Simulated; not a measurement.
# Mg3Sb4Sr2, r2SCAN: a self-consistent calculation at fixed positions

Program: an electronic-structure code (development build), plane waves with its own PAW datasets. The cell is a crystal's, with a point defect. It was generated, and needn't be a real material.

## Input

Lengths are in Å, energies in eV and positions fractional. Keys for the starting density, mixing and convergence are left out.

```yaml
crystal:
  lattice:
    - [7.107306, 4.053791, -0.05503]
    - [-2.378016, 4.069231, -0.00468]
    - [4.700721, -0.040937, 7.782159]
  atoms:
    - { symbol: Mg, position: [0.34936, 0.345363, 0.633624] }
    - { symbol: Mg, position: [0.150899, 0.167743, 0.340925] }
    - { symbol: Mg, position: [0.678177, 0.681405, 0.359575] }
    - { symbol: Sb, position: [0.03715, 0.632855, 0.232412] }
    - { symbol: Sb, position: [0.521192, 0.134458, 0.286678] }
    - { symbol: Sb, position: [0.463484, 0.861552, 0.730173] }
    - { symbol: Sb, position: [0.976764, 0.356468, 0.724532] }
    - { symbol: Sr, position: [0.002052, 0.031734, 0.015422] }
    - { symbol: Sr, position: [0.497759, 0.527825, 0.010664] }
kpoints:
  mp_grid: { grid: [3, 4, 3], shift: [0.0, 0.5, 0.0] }
magnetization:
  spin_polarized: false
scf:
  occupations: { method: fermi_dirac }
  lower_state_search: "off"
hamiltonian:
  pseudopotentials: { kind: paw }
  xc: r2scan
basis:
  ecutwfc: 500
```

## Result

- Free energy: -38891.7345 eV per cell, -4321.3038 eV per atom (its zero depends on the PAW datasets)
- Energy extrapolated to zero smearing: -38891.6521 eV per cell
- Valence electrons: 110
- k-points at the start of the run: 18
- Spin: not polarised

Electrons near each atom are the smooth valence density's integral over a sphere (radii in Å: Mg 1.40, Sb 1.40, Sr 1.40). The spheres may overlap, only waves up to 11 Å⁻¹ are summed, and the values aren't ionic charges.

| Atom | Electrons |
|---|---|
| Mg 1 | 8.99 |
| Mg 2 | 8.85 |
| Mg 3 | 8.91 |
| Sb 4 | 13.34 |
| Sb 5 | 13.29 |
| Sb 6 | 13.20 |
| Sb 7 | 13.05 |
| Sr 8 | 8.03 |
| Sr 9 | 7.97 |

Long-wave Fourier components of the smooth valence density, as its integral over the cell times exp(-iG·r), in electrons:

| h k l | d, Å | Re | Im |
|---|---|---|---|
| 0 0 1 | 7.807 | -5.58 | -9.27 |
| 1 0 0 | 7.287 | -4.05 | -9.33 |
| 1 0 1 | 7.207 | 12.6 | -2.74 |
| 0 1 -1 | 4.514 | -4.42 | 10.6 |
| 0 1 0 | 4.509 | -3.82 | -6.86 |
| 1 0 -1 | 4.418 | 1.52 | 7.49 |
| 1 0 2 | 4.365 | -10.4 | 0.85 |
| 1 -1 1 | 4.103 | -25.6 | -6.44 |
| 2 0 1 | 4.091 | -18.4 | 4.89 |
| 1 1 0 | 4.065 | -21.1 | -8.60 |
| 0 0 2 | 3.903 | -34.7 | 1.38 |
| 2 0 0 | 3.644 | 39.9 | -5.81 |
| 1 -1 0 | 3.639 | 1.66 | 3.46 |
| 1 -1 2 | 3.624 | 40.4 | 8.56 |

This state isn't known to be the ground state.
